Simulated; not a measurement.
# RbNbO3, PBE +U with spin-orbit coupling: a self-consistent calculation at fixed positions

Program: an electronic-structure code (development build), plane waves with its own PAW datasets. The cell is strained, with displaced atoms. It was generated, and needn't be a real material.

## Input

Lengths are in Å, energies in eV and positions fractional. Keys for the starting density, mixing and convergence are left out.

```yaml
crystal:
  lattice:
    - [-4.060124, 0.004399, 0.001868]
    - [0.001834, -2.96228, 2.985031]
    - [-0.004578, 2.962548, 2.985296]
  atoms:
    - { symbol: Rb, position: [0.026852, 0.067798, 0.036349] }
    - { symbol: Nb, position: [0.503709, 0.541072, 0.506884], spin: 1, spin_axis: [-0.00109, 0.7044, 0.70981] }
    - { symbol: O, position: [0.97005, 0.522821, 0.518633] }
    - { symbol: O, position: [0.479517, 0.048259, 0.552412] }
    - { symbol: O, position: [0.492693, 0.506165, 0.070002] }
kpoints:
  mp_grid: { grid: [5, 4, 4], shift: [0.5, 0.0, 0.5] }
magnetization:
  noncollinear: true
  spin_orbit: true
scf:
  occupations: { method: fermi_dirac, width: 0.091 }
hamiltonian:
  pseudopotentials: { kind: paw_fr }
  xc: pbe
  hubbard:
    projectors: all-electron-ortho-atomic
    sites: [{ species: Nb, l: d, u_eff: 3.76 }]
basis:
  ecutwfc: 420
```

## Result

- Free energy: -9523.8741 eV per cell, -1904.7748 eV per atom (its zero depends on the PAW datasets)
- Energy extrapolated to zero smearing: -9523.8741 eV per cell
- Valence electrons: 40
- k-points at the start of the run: 80
- Spin: spinor wavefunctions, with every site's spin moment under 0.01 μB

Electrons near each atom are the smooth valence density's integral over a sphere (radii in Å: Rb 1.40, Nb 1.40, O 0.95). The spheres may overlap, only waves up to 11 Å⁻¹ are summed, and the values aren't ionic charges.

| Atom | Electrons |
|---|---|
| Rb 1 | 7.56 |
| Nb 2 | 11.72 |
| O 3 | 5.75 |
| O 4 | 5.68 |
| O 5 | 5.74 |

Eigenvalues of the Hubbard occupation matrices (spin and orbital together):

- Nb 2 4d: 0.27 0.27 0.28 0.28 0.29 0.29 0.34 0.34 0.35 0.35

Long-wave Fourier components of the smooth valence density, as the integral over the cell of the density times exp(-iG·r), in electrons:

| h k l | d, Å | Re | Im |
|---|---|---|---|
| 0 0 1 | 4.206 | -8.47 | -0.93 |
| 0 1 0 | 4.205 | -8.47 | -0.86 |
| 1 0 0 | 4.060 | -8.11 | -0.65 |
| 0 1 1 | 2.985 | 6.26 | -0.80 |
| 0 1 -1 | 2.962 | 6.22 | -4.23 |
| 1 0 1 | 2.924 | 5.90 | -1.46 |
| 1 -1 0 | 2.922 | 6.28 | -0.48 |
| 1 1 0 | 2.920 | 5.06 | -3.44 |
| 1 0 -1 | 2.918 | 6.23 | -1.17 |
| 1 1 1 | 2.406 | 7.74 | -4.25 |
| 1 -1 -1 | 2.404 | 7.11 | 6.20 |
| 1 -1 1 | 2.396 | 8.94 | -1.00 |
| 1 1 -1 | 2.391 | 8.65 | 3.04 |
| 0 0 2 | 2.103 | 13.7 | -6.58 |

This state isn't known to be the ground state.
